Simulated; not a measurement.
# VO3La, PBE +U: a self-consistent calculation at fixed positions

Program: an electronic-structure code (development build), plane waves with its own PAW datasets. The cell is a known structure type with other elements put in, at an estimated volume. It was generated, and needn't be a real material.

## Input

Lengths are in Å, energies in eV and positions fractional. Keys for the starting density, mixing and convergence are left out.

```yaml
crystal:
  lattice:
    - [4.00280607, 0.0, 0.0]
    - [0.0, 4.00280607, 0.0]
    - [0.0, 0.0, 4.00280607]
  atoms:
    - { symbol: V, position: [0.0, 0.0, 0.0], spin: 2.0 }
    - { symbol: O, position: [0.5, 0.0, 0.0] }
    - { symbol: O, position: [0.0, 0.5, 0.0] }
    - { symbol: O, position: [0.0, 0.0, 0.5] }
    - { symbol: La, position: [0.5, 0.5, 0.5] }
kpoints:
  mp_grid: { grid: [5, 5, 5], shift: [0.5, 0.5, 0.5] }
magnetization:
  spin_polarized: true
scf:
  occupations: { method: fermi_dirac, width: 0.0234 }
hamiltonian:
  pseudopotentials: { kind: paw }
  xc: pbe
  hubbard:
    projectors: all-electron-ortho-atomic
    sites: [{ species: V, l: d, u_eff: 2.58 }]
basis:
  ecutwfc: 420
```

## Result

- Free energy: -10869.6133 eV per cell, -2173.9227 eV per atom (its zero depends on the PAW datasets)
- Energy extrapolated to zero smearing: -10869.6128 eV per cell
- Valence electrons: 42
- k-points at the start of the run: 63 (the crystal's symmetry wasn't imposed)
- Spin: collinear
- Total spin moment of the cell: about 2.0 μB

Electrons near each atom are the smooth valence density's integral over a sphere (radii in Å: V 1.40, O 0.95, La 1.40). The spheres may overlap, only waves up to 11 Å⁻¹ are summed, and the values aren't ionic charges. The spin moments are the program's own, from other spheres that don't overlap.

| Atom | Electrons | Spin moment, μB |
|---|---|---|
| V 1 | 12.89 | 1.49 |
| O 2 | 5.70 | 0.01 |
| O 3 | 5.70 | 0.01 |
| O 4 | 5.70 | 0.01 |
| La 5 | 8.04 | 0.04 |

Eigenvalues of the Hubbard occupation matrices (spin up; spin down):

- V 1 3d: 0.16 0.25 0.25 0.97 0.97; 0.09 0.09 0.10 0.22 0.22

Long-wave Fourier components of the smooth valence density, as the integral over the cell of the density times exp(-iG·r), in electrons:

| h k l | d, Å | Re | Im |
|---|---|---|---|
| 0 0 1 | 4.003 | 9.08 | 0.00 |
| 0 1 0 | 4.003 | 9.08 | 0.00 |
| 1 0 0 | 4.003 | 9.08 | 0.00 |
| 0 1 1 | 2.830 | 7.21 | 0.00 |
| 0 1 -1 | 2.830 | 7.10 | 0.00 |
| 1 0 1 | 2.830 | 7.21 | 0.00 |
| 1 0 -1 | 2.830 | 7.10 | 0.00 |
| 1 1 0 | 2.830 | 7.21 | 0.00 |
| 1 -1 0 | 2.830 | 7.10 | 0.00 |
| 1 1 1 | 2.311 | -6.45 | 0.00 |
| 1 1 -1 | 2.311 | -6.54 | 0.00 |
| 1 -1 1 | 2.311 | -6.54 | 0.00 |
| 1 -1 -1 | 2.311 | -6.54 | 0.00 |
| 0 0 2 | 2.001 | 16.2 | 0.00 |

This state isn't known to be the ground state.
